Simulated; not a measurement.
# Sb3Lu, r2SCAN: a self-consistent calculation at fixed positions

Program: an electronic-structure code (development build), plane waves with its own PAW datasets. The cell is a known structure type with other elements put in, then strained and with its atoms displaced. It was generated, and needn't be a real material.

## Input

Lengths are in Å, energies in eV and positions fractional. Keys for the starting density, mixing and convergence are left out.

```yaml
crystal:
  lattice:
    - [4.404537, -0.025576, -0.012118]
    - [-0.025576, 4.463603, 0.02727]
    - [-0.012118, 0.02727, 4.426218]
  atoms:
    - { symbol: Sb, position: [0.056719, 0.533289, 0.452129] }
    - { symbol: Sb, position: [0.409027, 0.005575, 0.497742] }
    - { symbol: Sb, position: [0.457554, 0.438002, 0.998007] }
    - { symbol: Lu, position: [0.013932, 0.979066, 0.982492] }
kpoints:
  mp_grid: { grid: [4, 4, 4], shift: [0.5, 0.0, 0.5] }
magnetization:
  spin_polarized: false
scf:
  occupations: { method: methfessel_paxton, width: 0.0929 }
  lower_state_search: "off"
hamiltonian:
  pseudopotentials: { kind: paw }
  xc: r2scan
basis:
  ecutwfc: 500
```

## Result

- Free energy: -34239.0815 eV per cell, -8559.7704 eV per atom (its zero depends on the PAW datasets)
- Energy extrapolated to zero smearing: -34239.0816 eV per cell
- Valence electrons: 70
- k-points at the start of the run: 32
- Spin: not polarised

Electrons near each atom are the smooth valence density's integral over a sphere (radii in Å: Sb 1.40, Lu 1.40). The spheres may overlap, only waves up to 11 Å⁻¹ are summed, and the values aren't ionic charges.

| Atom | Electrons |
|---|---|
| Sb 1 | 13.44 |
| Sb 2 | 13.46 |
| Sb 3 | 13.37 |
| Lu 4 | 23.13 |

Long-wave Fourier components of the smooth valence density, as its integral over the cell times exp(-iG·r), in electrons:

| h k l | d, Å | Re | Im |
|---|---|---|---|
| 0 1 0 | 4.463 | 10.0 | 0.34 |
| 0 0 1 | 4.426 | 9.49 | -1.15 |
| 1 0 0 | 4.404 | 10.5 | -15.0 |
| 0 1 1 | 3.162 | 8.56 | 1.62 |
| 1 -1 0 | 3.153 | 9.67 | -9.00 |
| 1 0 -1 | 3.130 | 8.80 | 4.64 |
| 0 1 -1 | 3.124 | 7.79 | -7.05 |
| 1 1 0 | 3.117 | 9.10 | 6.49 |
| 1 0 1 | 3.114 | 7.21 | 3.32 |
| 1 -1 -1 | 2.583 | 35.9 | -5.18 |
| 1 1 1 | 2.554 | 35.3 | 9.10 |
| 1 -1 1 | 2.553 | 36.8 | 3.05 |
| 1 1 -1 | 2.543 | 33.0 | 1.54 |
| 0 2 0 | 2.232 | 30.9 | 5.08 |

This state isn't known to be the ground state.
